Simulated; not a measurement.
# O2SHo2, PBE0: a self-consistent calculation at fixed positions

Program: an electronic-structure code (development build), plane waves with its own PAW datasets. The cell is a known structure type with other elements put in, at an estimated volume. It was generated, and needn't be a real material.

## Input

Lengths are in Å, energies in eV and positions fractional. Keys for the starting density, mixing and convergence are left out.

```yaml
crystal:
  lattice:
    - [3.825135, 0.0, 0.0]
    - [-1.912567, 3.312667, 0.0]
    - [0.0, 0.0, 6.582023]
  atoms:
    - { symbol: O, position: [0.3333, 0.6667, 0.64] }
    - { symbol: O, position: [0.6667, 0.3333, 0.36] }
    - { symbol: S, position: [0.0, 0.0, 0.0] }
    - { symbol: Ho, position: [0.3333, 0.6667, 0.29], spin: 4.0 }
    - { symbol: Ho, position: [0.6667, 0.3333, 0.71], spin: -4.0 }
kpoints:
  mp_grid: { grid: [5, 5, 3], shift: [0, 0, 0] }
magnetization:
  spin_polarized: true
scf:
  occupations: { method: fermi_dirac }
hamiltonian:
  pseudopotentials: { kind: paw }
  xc: pbe0
basis:
  ecutwfc: 420
```

## Result

- Free energy: -24684.8035 eV per cell, -4936.9607 eV per atom (its zero depends on the PAW datasets)
- Energy extrapolated to zero smearing: -24684.8035 eV per cell
- Valence electrons: 60
- k-points at the start of the run: 24
- Spin: collinear
- Total spin moment of the cell: about 0.0 μB

Electrons near each atom are the smooth valence density's integral over a sphere (radii in Å: O 0.95, S 1.32, Ho 1.40). The spheres may overlap, only waves up to 11 Å⁻¹ are summed, and the values aren't ionic charges. The spin moments are the program's own, from other spheres that don't overlap.

| Atom | Electrons | Spin moment, μB |
|---|---|---|
| O 1 | 5.77 | 0.01 |
| O 2 | 5.77 | -0.01 |
| S 3 | 5.45 | 0.00 |
| Ho 4 | 18.83 | 3.96 |
| Ho 5 | 18.83 | -3.96 |

Long-wave Fourier components of the smooth valence density, as its integral over the cell times exp(-iG·r), in electrons:

| h k l | d, Å | Re | Im |
|---|---|---|---|
| 0 0 1 | 6.582 | -11.3 | 0.00 |
| 0 1 0 | 3.313 | -16.1 | 0.00 |
| 1 0 0 | 3.313 | -16.1 | 0.00 |
| 1 -1 0 | 3.313 | -16.1 | 0.00 |
| 0 0 2 | 3.291 | -23.6 | 0.00 |
| 0 1 1 | 2.959 | 25.1 | 0.00 |
| 0 1 -1 | 2.959 | -7.27 | 0.00 |
| 1 0 1 | 2.959 | -7.27 | 0.00 |
| 1 0 -1 | 2.959 | 25.1 | 0.00 |
| 1 -1 1 | 2.959 | 25.1 | 0.00 |
| 1 -1 -1 | 2.959 | -7.25 | 0.00 |
| 0 1 2 | 2.335 | 8.85 | 0.00 |
| 0 1 -2 | 2.335 | 14.6 | 0.00 |
| 1 0 2 | 2.335 | 14.6 | 0.00 |

This state isn't known to be the ground state. A hybrid can settle in a wrong state on a partly filled d or f shell, so these values are doubtful.
